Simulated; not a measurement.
# TmB2Ru3Tl3Hg3, PBE: a self-consistent calculation at fixed positions

Program: an electronic-structure code (development build), plane waves with its own PAW datasets. The cell is a stack of two films. It was generated, and needn't be a real material.

## Input

Lengths are in Å, energies in eV and positions fractional. Keys for the starting density, mixing and convergence are left out.

```yaml
crystal:
  lattice:
    - [5.48699, 0.058296, -0.047111]
    - [0.036379, 3.234721, -0.069956]
    - [-0.11501, -0.273672, 13.235135]
  atoms:
    - { symbol: Tm, position: [0.240805, 0.765066, 0.266367] }
    - { symbol: B, position: [0.25514, 0.722439, 0.055716] }
    - { symbol: B, position: [0.77334, 0.747807, 0.155828] }
    - { symbol: Ru, position: [0.497619, 0.197194, 0.108475] }
    - { symbol: Ru, position: [0.993182, 0.215888, 0.100476] }
    - { symbol: Ru, position: [0.749674, 0.194724, 0.272682] }
    - { symbol: Tl, position: [0.239608, 0.333018, 0.439338] }
    - { symbol: Tl, position: [0.762131, 0.334105, 0.6564] }
    - { symbol: Tl, position: [0.263767, 0.336997, 0.885484] }
    - { symbol: Hg, position: [0.756919, 0.810084, 0.437878] }
    - { symbol: Hg, position: [0.234237, 0.828935, 0.661851] }
    - { symbol: Hg, position: [0.764505, 0.779061, 0.877357] }
kpoints:
  mp_grid: { grid: [4, 6, 2], shift: [0.5, 0.5, 0.5] }
magnetization:
  spin_polarized: false
scf:
  occupations: { method: fermi_dirac }
  lower_state_search: "off"
hamiltonian:
  pseudopotentials: { kind: paw }
  xc: pbe
basis:
  ecutwfc: 420
```

## Result

- Free energy: -106630.1054 eV per cell, -8885.8421 eV per atom (its zero depends on the PAW datasets)
- Energy extrapolated to zero smearing: -106629.8297 eV per cell
- Valence electrons: 176
- k-points at the start of the run: 24
- Spin: not polarised

Electrons near each atom are the smooth valence density's integral over a sphere (radii in Å: Tm 1.40, B 1.15, Ru 1.40, Tl 1.40, Hg 1.40). The spheres may overlap, only waves up to 11 Å⁻¹ are summed, and the values aren't ionic charges.

| Atom | Electrons |
|---|---|
| Tm 1 | 21.09 |
| B 2 | 2.82 |
| B 3 | 3.10 |
| Ru 4 | 15.36 |
| Ru 5 | 15.39 |
| Ru 6 | 15.32 |
| Tl 7 | 11.42 |
| Tl 8 | 11.27 |
| Tl 9 | 11.30 |
| Hg 10 | 18.69 |
| Hg 11 | 18.55 |
| Hg 12 | 18.52 |

Long-wave Fourier components of the smooth valence density, as its integral over the cell times exp(-iG·r), in electrons:

| h k l | d, Å | Re | Im |
|---|---|---|---|
| 0 0 1 | 13.225 | 1.04 | -23.4 |
| 0 0 2 | 6.612 | -15.4 | -0.34 |
| 1 0 0 | 5.485 | 5.96 | 0.63 |
| 1 0 -1 | 5.097 | -0.04 | -0.15 |
| 1 0 1 | 5.037 | -3.47 | 2.20 |
| 0 0 3 | 4.408 | -0.84 | 3.74 |
| 1 0 -2 | 4.257 | 15.1 | 11.5 |
| 1 0 2 | 4.188 | -15.3 | 11.1 |
| 1 0 -3 | 3.464 | -4.57 | -16.1 |
| 1 0 3 | 3.409 | 9.67 | -16.2 |
| 0 0 4 | 3.306 | -28.7 | 17.0 |
| 0 1 0 | 3.232 | 12.7 | 7.77 |
| 0 1 -1 | 3.171 | 10.5 | -9.53 |
| 0 1 1 | 3.110 | -10.4 | -23.9 |

This state isn't known to be the ground state.
